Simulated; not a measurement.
# Re2Ti2O8, r2SCAN: a self-consistent calculation at fixed positions

Program: an electronic-structure code (development build), plane waves with its own PAW datasets. The cell is a known structure type with other elements put in, at an estimated volume. It was generated, and needn't be a real material.

## Input

Lengths are in Å, energies in eV and positions fractional. Keys for the starting density, mixing and convergence are left out.

```yaml
crystal:
  lattice:
    - [4.838891, 0.0, 0.0]
    - [0.0, 5.67483, 0.0]
    - [-0.24668, 0.0, 5.113171]
  atoms:
    - { symbol: Re, position: [0.0, 0.16966, 0.25] }
    - { symbol: Re, position: [0.0, 0.83034, 0.75] }
    - { symbol: Ti, position: [0.5, 0.6811, 0.25] }
    - { symbol: Ti, position: [0.5, 0.3189, 0.75] }
    - { symbol: O, position: [0.2078, 0.1056, 0.9375] }
    - { symbol: O, position: [0.7922, 0.1056, 0.5625] }
    - { symbol: O, position: [0.7922, 0.8944, 0.0625] }
    - { symbol: O, position: [0.2078, 0.8944, 0.4375] }
    - { symbol: O, position: [0.2595, 0.3712, 0.3881] }
    - { symbol: O, position: [0.7405, 0.3712, 0.1119] }
    - { symbol: O, position: [0.7405, 0.6288, 0.6119] }
    - { symbol: O, position: [0.2595, 0.6288, 0.8881] }
kpoints:
  mp_grid: { grid: [4, 3, 4], shift: [0.0, 0.0, 0.0] }
magnetization:
  spin_polarized: false
scf:
  occupations: { method: fermi_dirac }
  lower_state_search: "off"
hamiltonian:
  pseudopotentials: { kind: paw }
  xc: r2scan
basis:
  ecutwfc: 500
```

## Result

- Free energy: -31323.1432 eV per cell, -2610.2619 eV per atom (its zero depends on the PAW datasets)
- Energy extrapolated to zero smearing: -31322.9709 eV per cell
- Valence electrons: 102
- k-points at the start of the run: 20
- Spin: not polarised

Electrons near each atom are the smooth valence density's integral over a sphere (radii in Å: Re 1.40, Ti 1.40, O 0.95). The spheres may overlap, only waves up to 11 Å⁻¹ are summed, and the values aren't ionic charges.

| Atom | Electrons |
|---|---|
| Re 1 | 14.65 |
| Re 2 | 14.65 |
| Ti 3 | 10.77 |
| Ti 4 | 10.77 |
| O 5 | 5.78 |
| O 6 | 5.78 |
| O 7 | 5.78 |
| O 8 | 5.78 |
| O 9 | 5.79 |
| O 10 | 5.79 |
| O 11 | 5.79 |
| O 12 | 5.79 |

Long-wave Fourier components of the smooth valence density, as its integral over the cell times exp(-iG·r), in electrons:

| h k l | d, Å | Re | Im |
|---|---|---|---|
| 0 1 0 | 5.675 | 5.58 | 0.00 |
| 1 0 0 | 4.833 | 8.38 | 0.00 |
| 0 1 1 | 3.799 | -6.73 | 0.00 |
| 0 1 -1 | 3.799 | 6.73 | 0.00 |
| 1 1 0 | 3.680 | 21.1 | 0.00 |
| 1 -1 0 | 3.680 | 21.1 | 0.00 |
| 1 1 -1 | 3.040 | 25.7 | 0.00 |
| 1 -1 -1 | 3.040 | -25.7 | 0.00 |
| 1 1 1 | 2.936 | -24.9 | 0.00 |
| 1 -1 1 | 2.936 | 24.9 | 0.00 |
| 0 2 0 | 2.837 | -13.7 | 0.00 |
| 0 0 2 | 2.557 | -12.0 | 0.00 |
| 0 2 1 | 2.481 | -4.54 | 0.00 |
| 0 2 -1 | 2.481 | 4.54 | 0.00 |

This state isn't known to be the ground state.
